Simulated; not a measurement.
# Ca2In4P4, PBE: a self-consistent calculation at fixed positions

Program: an electronic-structure code (development build), plane waves with its own PAW datasets. The cell is strained, with displaced atoms. It was generated, and needn't be a real material.

## Input

Lengths are in Å, energies in eV and positions fractional. Keys for the starting density, mixing and convergence are left out.

```yaml
crystal:
  lattice:
    - [2.082574, 3.561512, 0.013956]
    - [-2.013601, 3.521691, 0.032786]
    - [-0.0815, 0.116805, 17.482563]
  atoms:
    - { symbol: Ca, position: [0.977496, 0.006606, 0.515635] }
    - { symbol: Ca, position: [0.990235, 0.952071, 0.003229] }
    - { symbol: In, position: [0.742648, 0.694047, 0.326988] }
    - { symbol: In, position: [0.279538, 0.330967, 0.829195] }
    - { symbol: In, position: [0.686185, 0.56934, 0.170696] }
    - { symbol: In, position: [0.227186, 0.439643, 0.674788] }
    - { symbol: P, position: [0.316024, 0.374861, 0.402429] }
    - { symbol: P, position: [0.677099, 0.585703, 0.898911] }
    - { symbol: P, position: [0.264521, 0.394633, 0.091972] }
    - { symbol: P, position: [0.704999, 0.599337, 0.594296] }
kpoints:
  mp_grid: { grid: [5, 5, 1], shift: [0.0, 0.5, 0.0] }
magnetization:
  spin_polarized: false
scf:
  occupations: { method: methfessel_paxton, width: 0.0231 }
  lower_state_search: "off"
hamiltonian:
  pseudopotentials: { kind: paw }
  xc: pbe
basis:
  ecutwfc: 420
```

## Result

- Free energy: -29051.8121 eV per cell, -2905.1812 eV per atom (its zero depends on the PAW datasets)
- Energy extrapolated to zero smearing: -29051.8121 eV per cell
- Valence electrons: 92
- k-points at the start of the run: 13
- Spin: not polarised

Electrons near each atom are the smooth valence density's integral over a sphere (radii in Å: Ca 1.40, In 1.40, P 1.39). The spheres may overlap, only waves up to 11 Å⁻¹ are summed, and the values aren't ionic charges.

| Atom | Electrons |
|---|---|
| Ca 1 | 8.56 |
| Ca 2 | 8.56 |
| In 3 | 11.45 |
| In 4 | 11.50 |
| In 5 | 11.45 |
| In 6 | 11.52 |
| P 7 | 4.46 |
| P 8 | 4.52 |
| P 9 | 4.59 |
| P 10 | 4.66 |

Long-wave Fourier components of the smooth valence density, as the integral over the cell of the density times exp(-iG·r), in electrons:

| h k l | d, Å | Re | Im |
|---|---|---|---|
| 0 0 1 | 17.481 | 0.46 | 0.96 |
| 0 0 2 | 8.740 | -2.50 | -1.71 |
| 0 0 3 | 5.827 | 0.12 | 1.34 |
| 0 0 4 | 4.370 | -10.0 | -4.04 |
| 1 0 0 | 3.576 | 5.42 | 0.70 |
| 1 1 0 | 3.541 | -10.2 | 3.45 |
| 0 1 0 | 3.516 | -18.3 | 2.05 |
| 1 0 -1 | 3.504 | -26.2 | -4.43 |
| 1 0 1 | 3.502 | 21.6 | 1.80 |
| 0 0 5 | 3.496 | -0.48 | 2.25 |
| 1 1 1 | 3.479 | -14.5 | -2.92 |
| 1 1 -1 | 3.461 | 18.6 | -0.59 |
| 0 1 1 | 3.457 | 15.1 | -3.06 |
| 0 1 -1 | 3.437 | -17.4 | -0.84 |

This state isn't known to be the ground state.
